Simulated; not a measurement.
# Ba2Co2S4, r2SCAN: a self-consistent calculation at fixed positions

Program: an electronic-structure code (development build), plane waves with its own PAW datasets. The cell matches entry 1005016 of the Crystallography Open Database, at 1.021 times its volume per atom.

## Input

Lengths are in Å, energies in eV and positions fractional. Keys for the starting density, mixing and convergence are left out.

```yaml
crystal:
  lattice:
    - [3.2430358, 3.26886408, 0.0]
    - [3.2430358, -3.26886408, 0.0]
    - [0.0, 0.0, -9.0027435]
  atoms:
    - { symbol: Ba, position: [0.25, 0.75, 0.8019] }
    - { symbol: Ba, position: [0.75, 0.25, 0.1981] }
    - { symbol: Co, position: [0.25, 0.75, 0.4068], spin: 3.0 }
    - { symbol: Co, position: [0.75, 0.25, 0.5932], spin: -3.0 }
    - { symbol: S, position: [0.25, 0.75, 0.1504] }
    - { symbol: S, position: [0.75, 0.25, 0.8496] }
    - { symbol: S, position: [0.75, 0.75, 0.5] }
    - { symbol: S, position: [0.25, 0.25, 0.5] }
kpoints:
  mp_grid: { grid: [4, 4, 2], shift: [0.5, 0.5, 0.5] }
magnetization:
  spin_polarized: true
scf:
  occupations: { method: fermi_dirac, width: 0.1468 }
hamiltonian:
  pseudopotentials: { kind: paw }
  xc: r2scan
basis:
  ecutwfc: 500
```

## Result

- Free energy: -25826.4253 eV per cell, -3228.3032 eV per atom (its zero depends on the PAW datasets)
- Energy extrapolated to zero smearing: -25826.3228 eV per cell
- Valence electrons: 78
- k-points at the start of the run: 6
- Spin: collinear
- Total spin moment of the cell: about 0.0 μB

Electrons near each atom are the smooth valence density's integral over a sphere (radii in Å: Ba 1.40, Co 1.39, S 1.32). The spheres may overlap, only waves up to 11 Å⁻¹ are summed, and the values aren't ionic charges. The spin moments are the program's own, from other spheres that don't overlap.

| Atom | Electrons | Spin moment, μB |
|---|---|---|
| Ba 1 | 7.32 | 0.01 |
| Ba 2 | 7.33 | -0.01 |
| Co 3 | 16.39 | 2.20 |
| Co 4 | 16.39 | -2.20 |
| S 5 | 5.37 | 0.06 |
| S 6 | 5.37 | -0.06 |
| S 7 | 5.44 | 0.00 |
| S 8 | 5.44 | 0.00 |

Long-wave Fourier components of the smooth valence density, as its integral over the cell times exp(-iG·r), in electrons:

| h k l | d, Å | Re | Im |
|---|---|---|---|
| 0 0 1 | 9.003 | -26.1 | 0.00 |
| 0 0 2 | 4.501 | 7.80 | 0.00 |
| 0 1 1 | 4.099 | 12.2 | 0.00 |
| 0 1 -1 | 4.099 | -12.2 | 0.00 |
| 1 0 1 | 4.099 | -12.2 | 0.00 |
| 1 0 -1 | 4.099 | 12.2 | 0.00 |
| 1 -1 0 | 3.269 | -33.9 | 0.00 |
| 1 1 0 | 3.243 | 33.7 | 0.00 |
| 0 1 2 | 3.219 | -22.8 | 0.00 |
| 0 1 -2 | 3.219 | 22.8 | 0.00 |
| 1 0 2 | 3.219 | 22.8 | 0.00 |
| 1 0 -2 | 3.219 | -22.8 | 0.00 |
| 1 -1 1 | 3.073 | 9.96 | -0.03 |
| 1 -1 -1 | 3.073 | 9.96 | 0.03 |

This state isn't known to be the ground state.
